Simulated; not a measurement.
# Eu2Ru3B5, PBE: a self-consistent calculation at fixed positions

Program: an electronic-structure code (development build), plane waves with its own PAW datasets. The cell is a known structure type with other elements put in, then strained and with its atoms displaced. It was generated, and needn't be a real material.

## Input

Lengths are in Å, energies in eV and positions fractional. Keys for the starting density, mixing and convergence are left out.

```yaml
crystal:
  lattice:
    - [-0.067976, 3.947585, -0.015048]
    - [0.689883, -2.004229, 5.198415]
    - [6.636702, -2.084497, 0.022111]
  atoms:
    - { symbol: Eu, position: [0.054084, 0.430214, 0.233855] }
    - { symbol: Eu, position: [0.360878, 0.55674, 0.76229] }
    - { symbol: Ru, position: [0.863258, 0.855245, 0.409933] }
    - { symbol: Ru, position: [0.586024, 0.114676, 0.598973] }
    - { symbol: B, position: [0.478591, 0.071924, 0.885822] }
    - { symbol: B, position: [0.521225, 0.925557, 0.119961] }
    - { symbol: Ru, position: [0.993818, 0.002052, 0.009582] }
    - { symbol: B, position: [0.767697, 0.491583, 0.519387] }
    - { symbol: B, position: [0.377138, 0.978826, 0.316211] }
    - { symbol: B, position: [0.06282, 0.028415, 0.674265] }
kpoints:
  mp_grid: { grid: [5, 4, 3], shift: [0.0, 0.5, 0.0] }
magnetization:
  spin_polarized: false
scf:
  occupations: { method: fermi_dirac }
  lower_state_search: "off"
hamiltonian:
  pseudopotentials: { kind: paw }
  xc: pbe
basis:
  ecutwfc: 420
```

## Result

- Free energy: -35939.4656 eV per cell, -3593.9466 eV per atom (its zero depends on the PAW datasets)
- Energy extrapolated to zero smearing: -35938.6306 eV per cell
- Valence electrons: 97
- k-points at the start of the run: 30
- Spin: not polarised

Electrons near each atom are the smooth valence density's integral over a sphere (radii in Å: Eu 1.40, Ru 1.40, B 1.15). The spheres may overlap, only waves up to 11 Å⁻¹ are summed, and the values aren't ionic charges.

| Atom | Electrons |
|---|---|
| Eu 1 | 14.79 |
| Eu 2 | 14.87 |
| Ru 3 | 15.85 |
| Ru 4 | 15.91 |
| B 5 | 3.39 |
| B 6 | 3.49 |
| Ru 7 | 15.63 |
| B 8 | 3.21 |
| B 9 | 3.25 |
| B 10 | 3.27 |

Long-wave Fourier components of the smooth valence density, as its integral over the cell times exp(-iG·r), in electrons:

| h k l | d, Å | Re | Im |
|---|---|---|---|
| 0 0 1 | 6.546 | -7.81 | 0.01 |
| 0 1 0 | 5.189 | 13.0 | 0.33 |
| 0 1 1 | 4.345 | 1.81 | -2.03 |
| 0 1 -1 | 3.836 | -2.57 | -1.53 |
| 1 -1 -1 | 3.631 | 9.01 | 5.31 |
| 1 0 0 | 3.555 | 9.26 | 2.25 |
| 1 0 -1 | 3.529 | 4.60 | 11.5 |
| 1 -1 0 | 3.490 | 4.13 | 13.0 |
| 0 0 2 | 3.273 | -2.41 | -2.75 |
| 0 1 2 | 2.943 | 15.5 | -0.40 |
| 1 -1 -2 | 2.933 | 13.0 | -32.5 |
| 1 0 1 | 2.833 | 13.3 | -31.6 |
| 1 0 -2 | 2.793 | 6.60 | 9.31 |
| 1 -1 1 | 2.721 | 5.77 | 5.72 |

This state isn't known to be the ground state.
